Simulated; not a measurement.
# H8Ti2Ga2, PBE: a self-consistent calculation at fixed positions

Program: an electronic-structure code (development build), plane waves with its own PAW datasets. The cell is a known structure type with other elements put in, at an estimated volume. It was generated, and needn't be a real material.

## Input

Lengths are in Å, energies in eV and positions fractional. Keys for the starting density, mixing and convergence are left out.

```yaml
crystal:
  lattice:
    - [3.409313, 3.134356, 0.0]
    - [3.409313, -3.134356, 0.0]
    - [0.0, 0.0, -6.83969]
  atoms:
    - { symbol: H, position: [0.1744, 0.1998, 0.75] }
    - { symbol: H, position: [0.8256, 0.8002, 0.25] }
    - { symbol: H, position: [0.1998, 0.1744, 0.25] }
    - { symbol: H, position: [0.8002, 0.8256, 0.75] }
    - { symbol: H, position: [0.6911, 0.3089, 0.572] }
    - { symbol: H, position: [0.3089, 0.6911, 0.072] }
    - { symbol: H, position: [0.3089, 0.6911, 0.428] }
    - { symbol: H, position: [0.6911, 0.3089, 0.928] }
    - { symbol: Ti, position: [0.3534, 0.6466, 0.75] }
    - { symbol: Ti, position: [0.6466, 0.3534, 0.25] }
    - { symbol: Ga, position: [0.839, 0.161, 0.75] }
    - { symbol: Ga, position: [0.161, 0.839, 0.25] }
kpoints:
  mp_grid: { grid: [4, 4, 3], shift: [0.5, 0.5, 0.5] }
magnetization:
  spin_polarized: false
scf:
  occupations: { method: fermi_dirac, width: 0.0457 }
  lower_state_search: "off"
hamiltonian:
  pseudopotentials: { kind: paw }
  xc: pbe
basis:
  ecutwfc: 420
```

## Result

- Free energy: -12686.3463 eV per cell, -1057.1955 eV per atom (its zero depends on the PAW datasets)
- Energy extrapolated to zero smearing: -12686.3023 eV per cell
- Valence electrons: 58
- k-points at the start of the run: 12
- Spin: not polarised

Electrons near each atom are the smooth valence density's integral over a sphere (radii in Å: H 0.66, Ti 1.40, Ga 1.40). The spheres may overlap, only waves up to 11 Å⁻¹ are summed, and the values aren't ionic charges.

| Atom | Electrons |
|---|---|
| H 1 | 0.67 |
| H 2 | 0.67 |
| H 3 | 0.67 |
| H 4 | 0.67 |
| H 5 | 0.70 |
| H 6 | 0.70 |
| H 7 | 0.70 |
| H 8 | 0.70 |
| Ti 9 | 10.48 |
| Ti 10 | 10.48 |
| Ga 11 | 12.67 |
| Ga 12 | 12.67 |

Long-wave Fourier components of the smooth valence density, as its integral over the cell times exp(-iG·r), in electrons:

| h k l | d, Å | Re | Im |
|---|---|---|---|
| 0 1 0 | 4.615 | 0.25 | 0.00 |
| 1 0 0 | 4.615 | 0.25 | 0.00 |
| 0 1 1 | 3.825 | 5.11 | 0.00 |
| 0 1 -1 | 3.825 | -5.11 | 0.00 |
| 1 0 1 | 3.825 | -5.11 | 0.00 |
| 1 0 -1 | 3.825 | 5.11 | 0.00 |
| 0 0 2 | 3.420 | -36.3 | 0.00 |
| 1 1 0 | 3.409 | 36.0 | 0.00 |
| 1 -1 0 | 3.134 | -11.3 | 0.00 |
| 1 -1 1 | 2.849 | -29.0 | 0.00 |
| 1 -1 -1 | 2.849 | 29.0 | 0.00 |
| 0 1 2 | 2.748 | -2.52 | 0.00 |
| 0 1 -2 | 2.748 | -2.52 | 0.00 |
| 1 0 2 | 2.748 | -2.52 | 0.00 |

This state isn't known to be the ground state.
